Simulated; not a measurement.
# Nb2P2S2, HSE06: a self-consistent calculation at fixed positions

Program: an electronic-structure code (development build), plane waves with its own PAW datasets. The cell is strained, with displaced atoms. It was generated, and needn't be a real material.

## Input

Lengths are in Å, energies in eV and positions fractional. Keys for the starting density, mixing and convergence are left out.

```yaml
crystal:
  lattice:
    - [-0.008791, -0.061522, 4.74425]
    - [3.456069, -0.006408, -0.006396]
    - [1.721359, 5.974764, -2.452665]
  atoms:
    - { symbol: Nb, position: [0.605715, 0.891471, 0.248665] }
    - { symbol: Nb, position: [0.355223, 0.153822, 0.74814] }
    - { symbol: P, position: [0.201182, 0.47557, 0.004383] }
    - { symbol: P, position: [0.763534, 0.473124, 0.01657] }
    - { symbol: S, position: [0.208973, 0.826706, 0.410155] }
    - { symbol: S, position: [0.75588, 0.23864, 0.560692] }
kpoints:
  mp_grid: { grid: [3, 3, 2], shift: [0, 0, 0] }
magnetization:
  spin_polarized: false
scf:
  occupations: { method: fermi_dirac }
hamiltonian:
  pseudopotentials: { kind: paw }
  xc: hse06
total_charge: 2
basis:
  ecutwfc: 420
```

## Result

The hybrid ran on the mesh above. Its free energy and density were then corrected to a 4×5×3 mesh, by adding the change that a PBE run showed between the two meshes.

- Free energy: -12456.7994 eV per cell, -2076.1332 eV per atom (its zero depends on the PAW datasets)
- Valence electrons: 46
- k-points at the start of the run: 10
- Spin: not polarised

Electrons near each atom are the smooth valence density's integral over a sphere (radii in Å: Nb 1.40, P 1.39, S 1.32). The spheres may overlap, only waves up to 11 Å⁻¹ are summed, and the values aren't ionic charges.

| Atom | Electrons |
|---|---|
| Nb 1 | 11.17 |
| Nb 2 | 10.94 |
| P 3 | 4.68 |
| P 4 | 4.73 |
| S 5 | 5.23 |
| S 6 | 5.26 |

Long-wave Fourier components of the smooth valence density, as its integral over the cell times exp(-iG·r), in electrons:

| h k l | d, Å | Re | Im |
|---|---|---|---|
| 0 0 1 | 5.946 | -1.01 | -1.31 |
| 1 0 -1 | 4.445 | -9.51 | -1.30 |
| 1 0 0 | 4.367 | -10.6 | -1.28 |
| 0 1 0 | 3.322 | 7.34 | -2.46 |
| 0 1 1 | 3.315 | 7.68 | -2.03 |
| 1 0 -2 | 3.081 | 6.09 | 1.34 |
| 1 0 1 | 3.003 | 7.06 | 0.71 |
| 0 0 2 | 2.973 | -6.86 | -0.17 |
| 1 -1 -1 | 2.798 | -7.86 | -2.15 |
| 1 1 0 | 2.788 | -8.23 | -0.29 |
| 0 1 -1 | 2.610 | -12.9 | 1.47 |
| 0 1 2 | 2.600 | -12.1 | 0.81 |
| 1 -1 -2 | 2.544 | -3.75 | -0.59 |
| 1 1 -1 | 2.542 | -2.82 | 0.48 |

This state isn't known to be the ground state.
